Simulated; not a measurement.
# H3Gd, r2SCAN: a self-consistent calculation at fixed positions

Program: an electronic-structure code (development build), plane waves with its own PAW datasets. The system is an isolated atom, molecule or cluster in a periodic box.

## Input

Lengths are in Å, energies in eV and positions fractional. Keys for the starting density, mixing and convergence are left out.

```yaml
crystal:
  lattice:
    - [11.686399, 0.0, 0.0]
    - [0.0, 11.24154, 0.0]
    - [0.0, 0.0, 11.814617]
  atoms:
    - { symbol: H, position: [0.425425902, 0.483618243, 0.622753285] }
    - { symbol: H, position: [0.618614297, 0.471272422, 0.377246715] }
    - { symbol: Gd, position: [0.381385703, 0.396478202, 0.394472316] }
    - { symbol: H, position: [0.496766311, 0.603521798, 0.477153694] }
kpoints:
  mp_grid: { grid: [1, 1, 1], shift: [0.0, 0.0, 0.0] }
magnetization:
  spin_polarized: false
scf:
  occupations: { method: cold, width: 0.0263 }
hamiltonian:
  pseudopotentials: { kind: paw }
  xc: r2scan
basis:
  ecutwfc: 500
```

## Result

- Free energy: -9378.9867 eV per cell, -2344.7467 eV per atom (its zero depends on the PAW datasets)
- Energy extrapolated to zero smearing: -9378.9839 eV per cell
- Valence electrons: 21
- k-points at the start of the run: 1
- Spin: not polarised

Electrons near each atom are the smooth valence density's integral over a sphere (radii in Å: H 0.66, Gd 1.40). The spheres may overlap, only waves up to 11 Å⁻¹ are summed, and the values aren't ionic charges.

| Atom | Electrons |
|---|---|
| H 1 | 0.50 |
| H 2 | 0.50 |
| Gd 3 | 15.74 |
| H 4 | 0.47 |

Long-wave Fourier components of the smooth valence density, as its integral over the cell times exp(-iG·r), in electrons:

| h k l | d, Å | Re | Im |
|---|---|---|---|
| 0 0 1 | 11.815 | -16.0 | -10.3 |
| 1 0 0 | 11.686 | -15.4 | -10.8 |
| 0 1 0 | 11.242 | -16.6 | -9.59 |
| 1 0 1 | 8.309 | 6.22 | 15.6 |
| 1 0 -1 | 8.309 | 17.3 | 1.08 |
| 0 1 1 | 8.144 | 6.75 | 15.0 |
| 0 1 -1 | 8.144 | 18.4 | -0.75 |
| 1 1 0 | 8.102 | 5.84 | 15.0 |
| 1 -1 0 | 8.102 | 18.5 | 1.65 |
| 1 1 1 | 6.682 | 3.75 | -13.2 |
| 1 1 -1 | 6.682 | -12.6 | -9.41 |
| 1 -1 1 | 6.682 | -14.1 | -10.7 |
| 1 -1 -1 | 6.682 | -14.1 | 7.74 |
| 0 0 2 | 5.907 | 4.65 | 14.6 |

This state isn't known to be the ground state.
